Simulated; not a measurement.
# Ga3Ni5, a composed functional: a self-consistent calculation at fixed positions

Program: an electronic-structure code (development build), plane waves with its own PAW datasets. The cell matches entry 1523251 of the Crystallography Open Database, at 1.037 times its volume per atom.

## Input

Lengths are in Å, energies in eV and positions fractional. Keys for the starting density, mixing and convergence are left out.

```yaml
crystal:
  lattice:
    - [3.81047, 3.400578, 0.0]
    - [3.81047, -3.400578, 0.0]
    - [0.0, 0.0, -3.81553]
  atoms:
    - { symbol: Ga, position: [0.264, 0.264, 0.5] }
    - { symbol: Ga, position: [0.736, 0.736, 0.5] }
    - { symbol: Ga, position: [0.0, 0.0, 0.0] }
    - { symbol: Ni, position: [0.242, 0.758, 0.5] }
    - { symbol: Ni, position: [0.758, 0.242, 0.5] }
    - { symbol: Ni, position: [0.5, 0.5, 0.0] }
    - { symbol: Ni, position: [0.5, 0.0, 0.0] }
    - { symbol: Ni, position: [0.0, 0.5, 0.0] }
kpoints:
  mp_grid: { grid: [2, 2, 3], shift: [0, 0, 0] }
magnetization:
  spin_polarized: false
scf:
  occupations: { method: fermi_dirac, width: 0.1049 }
hamiltonian:
  pseudopotentials: { kind: paw }
  xc: { preset: r2scan0, exx: 0.077 }
basis:
  ecutwfc: 500
```

## Result

The hybrid ran on the mesh above. Its free energy and density were then corrected to a 4×4×5 mesh, by adding the change that an r2SCAN run showed between the two meshes.

- Free energy: -40593.7410 eV per cell, -5074.2176 eV per atom (its zero depends on the PAW datasets)
- Valence electrons: 129
- k-points at the start of the run: 6
- Spin: not polarised

Electrons near each atom are the smooth valence density's integral over a sphere (radii in Å: Ga 1.40, Ni 1.38). The spheres may overlap, only waves up to 11 Å⁻¹ are summed, and the values aren't ionic charges.

| Atom | Electrons |
|---|---|
| Ga 1 | 12.27 |
| Ga 2 | 12.27 |
| Ga 3 | 12.29 |
| Ni 4 | 17.80 |
| Ni 5 | 17.80 |
| Ni 6 | 17.76 |
| Ni 7 | 17.80 |
| Ni 8 | 17.80 |

Long-wave Fourier components of the smooth valence density, as its integral over the cell times exp(-iG·r), in electrons:

| h k l | d, Å | Re | Im |
|---|---|---|---|
| 0 1 0 | 5.074 | -5.37 | 0.00 |
| 1 0 0 | 5.074 | -5.37 | 0.00 |
| 0 0 1 | 3.816 | 4.90 | 0.00 |
| 1 1 0 | 3.811 | 5.22 | 0.00 |
| 1 -1 0 | 3.401 | -14.2 | 0.00 |
| 0 1 1 | 3.050 | -4.38 | 0.00 |
| 0 1 -1 | 3.050 | -4.38 | 0.00 |
| 1 0 1 | 3.050 | -4.38 | 0.00 |
| 1 0 -1 | 3.050 | -4.38 | 0.00 |
| 1 1 1 | 2.696 | -13.4 | 0.00 |
| 1 1 -1 | 2.696 | -13.4 | 0.00 |
| 1 -1 1 | 2.539 | 4.11 | 0.00 |
| 1 -1 -1 | 2.539 | 4.11 | 0.00 |
| 0 2 0 | 2.537 | 4.62 | 0.00 |

This state isn't known to be the ground state.
